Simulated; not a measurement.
# SnTiPd, a composed functional: a self-consistent calculation at fixed positions

Program: an electronic-structure code (development build), plane waves with its own PAW datasets. The cell is a known structure type with other elements put in, at an estimated volume. It was generated, and needn't be a real material.

## Input

Lengths are in Å, energies in eV and positions fractional. Keys for the starting density, mixing and convergence are left out.

```yaml
crystal:
  lattice:
    - [0.0, 3.03449963, 3.03449963]
    - [3.03449963, 0.0, 3.03449963]
    - [3.03449963, 3.03449963, 0.0]
  atoms:
    - { symbol: Sn, position: [0.5, 0.5, 0.5] }
    - { symbol: Ti, position: [0.0, 0.0, 0.0], spin: 1.0 }
    - { symbol: Pd, position: [0.25, 0.25, 0.25], spin: 1.0 }
kpoints:
  mp_grid: { grid: [3, 3, 3], shift: [0, 0, 0] }
magnetization:
  spin_polarized: true
scf:
  occupations: { method: fermi_dirac }
hamiltonian:
  pseudopotentials: { kind: paw }
  xc:
    exchange: pbe
    correlation: pbe
    exx: [{ coeff: 0.258, omega: 1.108 }, { coeff: 0.084 }]
basis:
  ecutwfc: 420
```

## Result

The hybrid ran on the mesh above. Its free energy and density were then corrected to a 5×5×5 mesh, by adding the change that a PBE run showed between the two meshes.

- Free energy: -15504.2517 eV per cell, -5168.0839 eV per atom (its zero depends on the PAW datasets)
- Valence electrons: 44
- k-points at the start of the run: 4
- Spin: collinear, with every site's spin moment under 0.01 μB

Electrons near each atom are the smooth valence density's integral over a sphere (radii in Å: Sn 1.40, Ti 1.40, Pd 1.40). The spheres may overlap, only waves up to 11 Å⁻¹ are summed, and the values aren't ionic charges.

| Atom | Electrons |
|---|---|
| Sn 1 | 12.54 |
| Ti 2 | 10.81 |
| Pd 3 | 17.78 |

Long-wave Fourier components of the smooth valence density, as its integral over the cell times exp(-iG·r), in electrons:

| h k l | d, Å | Re | Im |
|---|---|---|---|
| 0 0 1 | 3.504 | -1.16 | -13.0 |
| 0 1 0 | 3.504 | -1.16 | -13.0 |
| 1 0 0 | 3.504 | -1.16 | -13.0 |
| 1 1 1 | 3.504 | -1.16 | 13.0 |
| 0 1 1 | 3.034 | 3.75 | 0.00 |
| 1 0 1 | 3.034 | 3.75 | 0.00 |
| 1 1 0 | 3.034 | 3.75 | 0.00 |
| 0 1 -1 | 2.146 | 19.0 | 0.00 |
| 1 0 -1 | 2.146 | 19.0 | 0.00 |
| 1 1 2 | 2.146 | 19.0 | 0.00 |
| 1 2 1 | 2.146 | 19.0 | 0.00 |
| 1 -1 0 | 2.146 | 19.0 | 0.00 |
| 2 1 1 | 2.146 | 19.0 | 0.00 |
| 0 1 2 | 1.830 | -0.34 | 6.25 |

This state isn't known to be the ground state.
